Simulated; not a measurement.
# Ba2Si2Zn2, a composed functional: a self-consistent calculation at fixed positions

Program: an electronic-structure code (development build), plane waves with its own PAW datasets. The cell is strained, with displaced atoms. It was generated, and needn't be a real material.

## Input

Lengths are in Å, energies in eV and positions fractional. Keys for the starting density, mixing and convergence are left out.

```yaml
crystal:
  lattice:
    - [2.33647, 3.897616, 0.078092]
    - [-2.294336, 3.87329, 0.088763]
    - [-0.023551, 0.212628, 9.804279]
  atoms:
    - { symbol: Ba, position: [0.010799, 0.959312, 0.995165] }
    - { symbol: Ba, position: [0.026127, 0.968842, 0.489162] }
    - { symbol: Si, position: [0.310156, 0.331512, 0.24842] }
    - { symbol: Si, position: [0.707176, 0.605283, 0.742462] }
    - { symbol: Zn, position: [0.30764, 0.354925, 0.761862] }
    - { symbol: Zn, position: [0.67393, 0.666364, 0.242878] }
kpoints:
  mp_grid: { grid: [5, 5, 2], shift: [0.5, 0.0, 0.5] }
magnetization:
  spin_polarized: false
scf:
  occupations: { method: gaussian, width: 0.2525 }
  lower_state_search: "off"
hamiltonian:
  pseudopotentials: { kind: paw }
  xc: { exchange: r2scan, correlation: pbe }
basis:
  ecutwfc: 500
```

## Result

- Free energy: -19858.4633 eV per cell, -3309.7439 eV per atom (its zero depends on the PAW datasets)
- Energy extrapolated to zero smearing: -19858.4444 eV per cell
- Valence electrons: 52
- k-points at the start of the run: 25
- Spin: not polarised

Electrons near each atom are the smooth valence density's integral over a sphere (radii in Å: Ba 1.40, Si 1.40, Zn 1.40). The spheres may overlap, only waves up to 11 Å⁻¹ are summed, and the values aren't ionic charges.

| Atom | Electrons |
|---|---|
| Ba 1 | 7.35 |
| Ba 2 | 7.33 |
| Si 3 | 3.15 |
| Si 4 | 3.15 |
| Zn 5 | 11.18 |
| Zn 6 | 11.14 |

Long-wave Fourier components of the smooth valence density, as the integral over the cell of the density times exp(-iG·r), in electrons:

| h k l | d, Å | Re | Im |
|---|---|---|---|
| 0 0 1 | 9.797 | 1.26 | -0.36 |
| 0 0 2 | 4.899 | -13.3 | 1.56 |
| 1 0 0 | 3.996 | 1.08 | -1.59 |
| 0 1 0 | 3.958 | -3.40 | 2.45 |
| 1 1 0 | 3.883 | -2.21 | 0.89 |
| 1 0 1 | 3.724 | 13.1 | 1.08 |
| 0 1 1 | 3.704 | 12.1 | -1.71 |
| 1 0 -1 | 3.677 | -13.8 | -0.96 |
| 1 1 1 | 3.664 | -13.3 | 1.47 |
| 0 1 -1 | 3.637 | -13.3 | 1.70 |
| 1 1 -1 | 3.557 | 12.1 | 0.64 |
| 0 0 3 | 3.266 | -2.95 | -0.28 |
| 1 0 2 | 3.124 | 17.1 | 0.12 |
| 0 1 2 | 3.119 | 19.7 | 1.63 |

This state isn't known to be the ground state.
